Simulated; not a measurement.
# TlSr, PBE with spin-orbit coupling: a self-consistent calculation at fixed positions

Program: an electronic-structure code (development build), plane waves with its own PAW datasets. The cell is a known structure type with other elements put in, then strained and with its atoms displaced. It was generated, and needn't be a real material.

## Input

Lengths are in Å, energies in eV and positions fractional. Keys for the starting density, mixing and convergence are left out.

```yaml
crystal:
  lattice:
    - [5.020859, 0.005196, 0.008457]
    - [0.005196, 4.702181, 0.046141]
    - [0.008457, 0.046141, 4.876008]
  atoms:
    - { symbol: Tl, position: [0.089027, 0.949944, 0.038326] }
    - { symbol: Sr, position: [0.550825, 0.517358, 0.492059] }
kpoints:
  mp_grid: { grid: [4, 4, 4], shift: [0.5, 0.0, 0.5] }
magnetization:
  noncollinear: true
  spin_orbit: true
scf:
  occupations: { method: fermi_dirac }
hamiltonian:
  pseudopotentials: { kind: paw_fr }
  xc: pbe
basis:
  ecutwfc: 420
```

## Result

- Free energy: -15024.8109 eV per cell, -7512.4054 eV per atom (its zero depends on the PAW datasets)
- Energy extrapolated to zero smearing: -15024.7821 eV per cell
- Valence electrons: 23
- k-points at the start of the run: 32
- Spin: spinor wavefunctions, with every site's spin moment under 0.01 μB

Electrons near each atom are the smooth valence density's integral over a sphere (radii in Å: Tl 1.40, Sr 1.40). The spheres may overlap, only waves up to 11 Å⁻¹ are summed, and the values aren't ionic charges.

| Atom | Electrons |
|---|---|
| Tl 1 | 11.19 |
| Sr 2 | 7.88 |

Long-wave Fourier components of the smooth valence density, as its integral over the cell times exp(-iG·r), in electrons:

| h k l | d, Å | Re | Im |
|---|---|---|---|
| 1 0 0 | 5.021 | 2.00 | -3.21 |
| 0 0 1 | 4.875 | 2.89 | -2.74 |
| 0 1 0 | 4.702 | 2.75 | 3.79 |
| 1 0 1 | 3.504 | 10.7 | -7.12 |
| 1 0 -1 | 3.492 | 12.5 | -4.41 |
| 1 1 0 | 3.435 | 12.4 | -4.08 |
| 1 -1 0 | 3.428 | 10.1 | -7.10 |
| 0 1 1 | 3.417 | 13.0 | 0.27 |
| 0 1 -1 | 3.352 | 11.6 | 3.23 |
| 1 1 1 | 2.830 | 1.64 | -1.39 |
| 1 -1 -1 | 2.820 | 0.97 | -2.66 |
| 1 -1 1 | 2.789 | -1.44 | -4.96 |
| 1 1 -1 | 2.787 | 2.51 | 1.94 |
| 2 0 0 | 2.510 | 5.36 | -7.16 |

This state isn't known to be the ground state.
